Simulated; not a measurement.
# Pr2Se6Y2, a composed functional: a self-consistent calculation at fixed positions

Program: an electronic-structure code (development build), plane waves with its own PAW datasets. The cell is a crystal's, with a point defect. It was generated, and needn't be a real material.

## Input

Lengths are in Å, energies in eV and positions fractional. Keys for the starting density, mixing and convergence are left out.

```yaml
crystal:
  lattice:
    - [3.99323, -0.008198, 0.022234]
    - [2.009941, -6.615766, 0.010985]
    - [-0.054643, -0.0002, -9.866725]
  atoms:
    - { symbol: Pr, position: [0.770054, 0.498375, 0.745847] }
    - { symbol: Pr, position: [0.282094, 0.506797, 0.242388] }
    - { symbol: Se, position: [0.303344, 0.301451, 0.942176] }
    - { symbol: "Y", position: [0.656759, 0.715096, 0.430749] }
    - { symbol: Se, position: [0.674237, 0.716892, 0.056858] }
    - { symbol: Se, position: [0.340237, 0.292152, 0.579502] }
    - { symbol: "Y", position: [0.990571, 0.978819, 0.013251] }
    - { symbol: Se, position: [0.976459, 0.003002, 0.498255] }
    - { symbol: Se, position: [0.084738, 0.788678, 0.74436] }
    - { symbol: Se, position: [0.917481, 0.174108, 0.238106] }
kpoints:
  mp_grid: { grid: [5, 3, 2], shift: [0.5, 0.5, 0.0] }
magnetization:
  spin_polarized: false
scf:
  occupations: { method: fermi_dirac }
  lower_state_search: "off"
hamiltonian:
  pseudopotentials: { kind: paw }
  xc: { exchange: { rpbe: 0.46, rpw86: 0.54 }, correlation: lyp }
total_charge: 1
basis:
  ecutwfc: 420
```

## Result

- Free energy: -54631.3309 eV per cell, -5463.1331 eV per atom (its zero depends on the PAW datasets)
- Energy extrapolated to zero smearing: -54630.8962 eV per cell
- Valence electrons: 143
- k-points at the start of the run: 16
- Spin: not polarised

Electrons near each atom are the smooth valence density's integral over a sphere (radii in Å: Pr 1.40, Se 1.40, Y 1.40). The spheres may overlap, only waves up to 11 Å⁻¹ are summed, and the values aren't ionic charges.

| Atom | Electrons |
|---|---|
| Pr 1 | 10.43 |
| Pr 2 | 10.48 |
| Se 3 | 15.04 |
| Y 4 | 8.92 |
| Se 5 | 15.20 |
| Se 6 | 14.95 |
| Y 7 | 8.95 |
| Se 8 | 14.89 |
| Se 9 | 15.10 |
| Se 10 | 15.07 |

Long-wave Fourier components of the smooth valence density, as its integral over the cell times exp(-iG·r), in electrons:

| h k l | d, Å | Re | Im |
|---|---|---|---|
| 0 0 1 | 9.866 | 1.73 | 2.30 |
| 0 1 0 | 6.612 | -0.77 | -2.50 |
| 0 1 1 | 5.493 | -13.7 | -0.58 |
| 0 1 -1 | 5.492 | -1.60 | 10.4 |
| 0 0 2 | 4.933 | 9.19 | -10.8 |
| 0 1 2 | 3.954 | 18.2 | -2.75 |
| 0 1 -2 | 3.954 | 17.9 | -2.60 |
| 1 1 0 | 3.827 | 6.23 | 9.15 |
| 1 0 0 | 3.818 | 19.7 | -3.66 |
| 1 1 -1 | 3.581 | 1.09 | 2.36 |
| 1 0 -1 | 3.574 | -19.0 | 2.09 |
| 1 1 1 | 3.555 | -25.0 | -11.8 |
| 1 0 1 | 3.548 | 8.07 | 2.86 |
| 0 2 0 | 3.306 | -22.3 | 2.45 |

This state isn't known to be the ground state.
